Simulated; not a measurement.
# CsCdBr3, Hartree-Fock: a self-consistent calculation at fixed positions

Program: an electronic-structure code (development build), plane waves with its own PAW datasets. The cell is a known structure type with other elements put in, at an estimated volume. It was generated, and needn't be a real material.

## Input

Lengths are in Å, energies in eV and positions fractional. Keys for the starting density, mixing and convergence are left out.

```yaml
crystal:
  lattice:
    - [5.367113, 0.0, 0.0]
    - [0.0, 5.367113, 0.0]
    - [0.0, 0.0, 5.367113]
  atoms:
    - { symbol: Cs, position: [0.0, 0.0, 0.0] }
    - { symbol: Cd, position: [0.5, 0.5, 0.5] }
    - { symbol: Br, position: [0.0, 0.5, 0.5] }
    - { symbol: Br, position: [0.5, 0.0, 0.5] }
    - { symbol: Br, position: [0.5, 0.5, 0.0] }
kpoints:
  mp_grid: { grid: [2, 2, 2], shift: [0, 0, 0] }
magnetization:
  spin_polarized: false
scf:
  occupations: { method: fermi_dirac, width: 0.0473 }
hamiltonian:
  pseudopotentials: { kind: paw }
  xc: hf
basis:
  ecutwfc: 420
```

## Result

The hybrid ran on the mesh above. Its free energy and density were then corrected to a 4×4×4 mesh, by adding the change that a PBE run showed between the two meshes.

- Free energy: -22041.9424 eV per cell, -4408.3885 eV per atom (its zero depends on the PAW datasets)
- Valence electrons: 50
- k-points at the start of the run: 4
- Spin: not polarised

Electrons near each atom are the smooth valence density's integral over a sphere (radii in Å: Cs 1.40, Cd 1.40, Br 1.40). The spheres may overlap, only waves up to 11 Å⁻¹ are summed, and the values aren't ionic charges.

| Atom | Electrons |
|---|---|
| Cs 1 | 6.67 |
| Cd 2 | 18.57 |
| Br 3 | 6.24 |
| Br 4 | 6.24 |
| Br 5 | 6.24 |

Long-wave Fourier components of the smooth valence density, as the integral over the cell of the density times exp(-iG·r), in electrons:

| h k l | d, Å | Re | Im |
|---|---|---|---|
| 0 0 1 | 5.367 | -16.5 | 0.00 |
| 0 1 0 | 5.367 | -16.5 | 0.00 |
| 1 0 0 | 5.367 | -16.5 | 0.00 |
| 0 1 1 | 3.795 | 15.4 | 0.00 |
| 0 1 -1 | 3.795 | 15.4 | 0.00 |
| 1 0 1 | 3.795 | 15.4 | 0.00 |
| 1 0 -1 | 3.795 | 15.4 | 0.00 |
| 1 1 0 | 3.795 | 15.4 | 0.00 |
| 1 -1 0 | 3.795 | 15.4 | 0.00 |
| 1 1 1 | 3.099 | -1.30 | 0.00 |
| 1 1 -1 | 3.099 | -1.30 | 0.00 |
| 1 -1 1 | 3.099 | -1.30 | 0.00 |
| 1 -1 -1 | 3.099 | -1.30 | 0.00 |
| 0 0 2 | 2.684 | 21.6 | 0.00 |

This state isn't known to be the ground state.
